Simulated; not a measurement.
# La3Mg3Tl3, PBE: a self-consistent calculation at fixed positions

Program: an electronic-structure code (development build), plane waves with its own PAW datasets. The cell is strained, with displaced atoms. It was generated, and needn't be a real material.

## Input

Lengths are in Å, energies in eV and positions fractional. Keys for the starting density, mixing and convergence are left out.

```yaml
crystal:
  lattice:
    - [7.69297, 1.7e-05, -0.002461]
    - [-3.84647, 6.661472, -0.001083]
    - [-0.001505, -0.001634, 4.701079]
  atoms:
    - { symbol: La, position: [0.377529, 0.996386, 0.971441] }
    - { symbol: La, position: [0.573779, 0.567151, 0.980192] }
    - { symbol: La, position: [0.981009, 0.441732, 0.009746] }
    - { symbol: Mg, position: [0.774975, 0.074323, 0.461786] }
    - { symbol: Mg, position: [0.288371, 0.250271, 0.456642] }
    - { symbol: Mg, position: [0.024148, 0.717629, 0.520846] }
    - { symbol: Tl, position: [0.035104, 0.039516, 0.043471] }
    - { symbol: Tl, position: [0.638977, 0.311577, 0.575064] }
    - { symbol: Tl, position: [0.311167, 0.631025, 0.457476] }
kpoints:
  mp_grid: { grid: [3, 3, 4], shift: [0.0, 0.0, 0.0] }
magnetization:
  spin_polarized: false
scf:
  occupations: { method: fermi_dirac, width: 0.1307 }
  lower_state_search: "off"
hamiltonian:
  pseudopotentials: { kind: paw }
  xc: pbe
basis:
  ecutwfc: 420
```

## Result

- Free energy: -58854.2132 eV per cell, -6539.3570 eV per atom (its zero depends on the PAW datasets)
- Energy extrapolated to zero smearing: -58854.0851 eV per cell
- Valence electrons: 102
- k-points at the start of the run: 19
- Spin: not polarised

Electrons near each atom are the smooth valence density's integral over a sphere (radii in Å: La 1.40, Mg 1.40, Tl 1.40). The spheres may overlap, only waves up to 11 Å⁻¹ are summed, and the values aren't ionic charges.

| Atom | Electrons |
|---|---|
| La 1 | 8.33 |
| La 2 | 8.23 |
| La 3 | 8.31 |
| Mg 4 | 8.96 |
| Mg 5 | 9.18 |
| Mg 6 | 9.06 |
| Tl 7 | 11.49 |
| Tl 8 | 11.71 |
| Tl 9 | 11.54 |

Long-wave Fourier components of the smooth valence density, as its integral over the cell times exp(-iG·r), in electrons:

| h k l | d, Å | Re | Im |
|---|---|---|---|
| 1 0 0 | 6.662 | 2.36 | -6.71 |
| 1 -1 0 | 6.662 | -2.08 | -5.64 |
| 0 1 0 | 6.662 | -2.11 | -8.62 |
| 0 0 1 | 4.701 | -12.7 | -2.24 |
| 2 -1 0 | 3.846 | 0.20 | -5.26 |
| 1 1 0 | 3.846 | 15.4 | 6.89 |
| 1 -2 0 | 3.846 | 10.3 | 7.09 |
| 1 0 -1 | 3.843 | 11.1 | 4.74 |
| 0 1 -1 | 3.842 | 6.38 | 6.11 |
| 1 -1 -1 | 3.841 | 0.52 | 3.42 |
| 1 -1 1 | 3.841 | 18.0 | -6.11 |
| 0 1 1 | 3.840 | 7.13 | -0.68 |
| 1 0 1 | 3.839 | 0.51 | -4.17 |
| 2 0 0 | 3.331 | 1.03 | 0.05 |

This state isn't known to be the ground state.
